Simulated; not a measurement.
# BSi3Ni6, r2SCAN: a self-consistent calculation at fixed positions

Program: an electronic-structure code (development build), plane waves with its own PAW datasets. The cell is a crystal's, with a point defect. It was generated, and needn't be a real material.

## Input

Lengths are in Å, energies in eV and positions fractional. Keys for the starting density, mixing and convergence are left out.

```yaml
crystal:
  lattice:
    - [6.448631, 0.021381, 0.005544]
    - [-3.205799, 5.572714, 0.002243]
    - [0.002629, 0.002746, 3.058953]
  atoms:
    - { symbol: B, position: [0.997657, 0.00539, 0.497843] }
    - { symbol: Si, position: [0.333188, 0.679058, 0.968531] }
    - { symbol: Si, position: [0.68834, 0.397103, 0.005608] }
    - { symbol: Ni, position: [0.607193, 0.96012, 0.4608] }
    - { symbol: Ni, position: [0.381825, 0.392415, 0.58352] }
    - { symbol: Ni, position: [0.034108, 0.645861, 0.463574] }
    - { symbol: Ni, position: [0.218272, 0.99938, 0.996553] }
    - { symbol: Ni, position: [0.756789, 0.772826, 0.900661] }
    - { symbol: Ni, position: [0.977359, 0.199834, 0.933017] }
    - { symbol: Si, position: [0.83153, 0.2998, 0.525841] }
kpoints:
  mp_grid: { grid: [3, 3, 6], shift: [0.5, 0.0, 0.0] }
magnetization:
  spin_polarized: false
scf:
  occupations: { method: fermi_dirac }
  lower_state_search: "off"
hamiltonian:
  pseudopotentials: { kind: paw }
  xc: r2scan
basis:
  ecutwfc: 500
```

## Result

- Free energy: -37141.6713 eV per cell, -3714.1671 eV per atom (its zero depends on the PAW datasets)
- Energy extrapolated to zero smearing: -37141.5990 eV per cell
- Valence electrons: 123
- k-points at the start of the run: 28
- Spin: not polarised

Electrons near each atom are the smooth valence density's integral over a sphere (radii in Å: B 1.15, Si 1.40, Ni 1.38). The spheres may overlap, only waves up to 11 Å⁻¹ are summed, and the values aren't ionic charges.

| Atom | Electrons |
|---|---|
| B 1 | 3.12 |
| Si 2 | 3.64 |
| Si 3 | 4.25 |
| Ni 4 | 18.29 |
| Ni 5 | 17.76 |
| Ni 6 | 18.30 |
| Ni 7 | 17.91 |
| Ni 8 | 18.19 |
| Ni 9 | 18.77 |
| Si 10 | 6.19 |

Long-wave Fourier components of the smooth valence density, as its integral over the cell times exp(-iG·r), in electrons:

| h k l | d, Å | Re | Im |
|---|---|---|---|
| 1 0 0 | 5.600 | 12.7 | 1.00 |
| 0 1 0 | 5.583 | 15.1 | 5.61 |
| 1 -1 0 | 5.568 | 13.7 | 5.55 |
| 1 1 0 | 3.233 | -16.6 | 6.81 |
| 2 -1 0 | 3.224 | -32.8 | -8.98 |
| 1 -2 0 | 3.215 | -20.0 | 14.0 |
| 0 0 1 | 3.059 | -1.56 | 15.0 |
| 2 0 0 | 2.800 | 3.02 | -4.55 |
| 0 2 0 | 2.792 | 1.10 | 3.18 |
| 2 -2 0 | 2.784 | 1.10 | 3.60 |
| 1 0 1 | 2.687 | 15.9 | 1.68 |
| 0 1 1 | 2.685 | 25.3 | -9.30 |
| 1 0 -1 | 2.682 | 20.5 | 0.81 |
| 1 -1 1 | 2.682 | 14.3 | 15.9 |

This state isn't known to be the ground state.
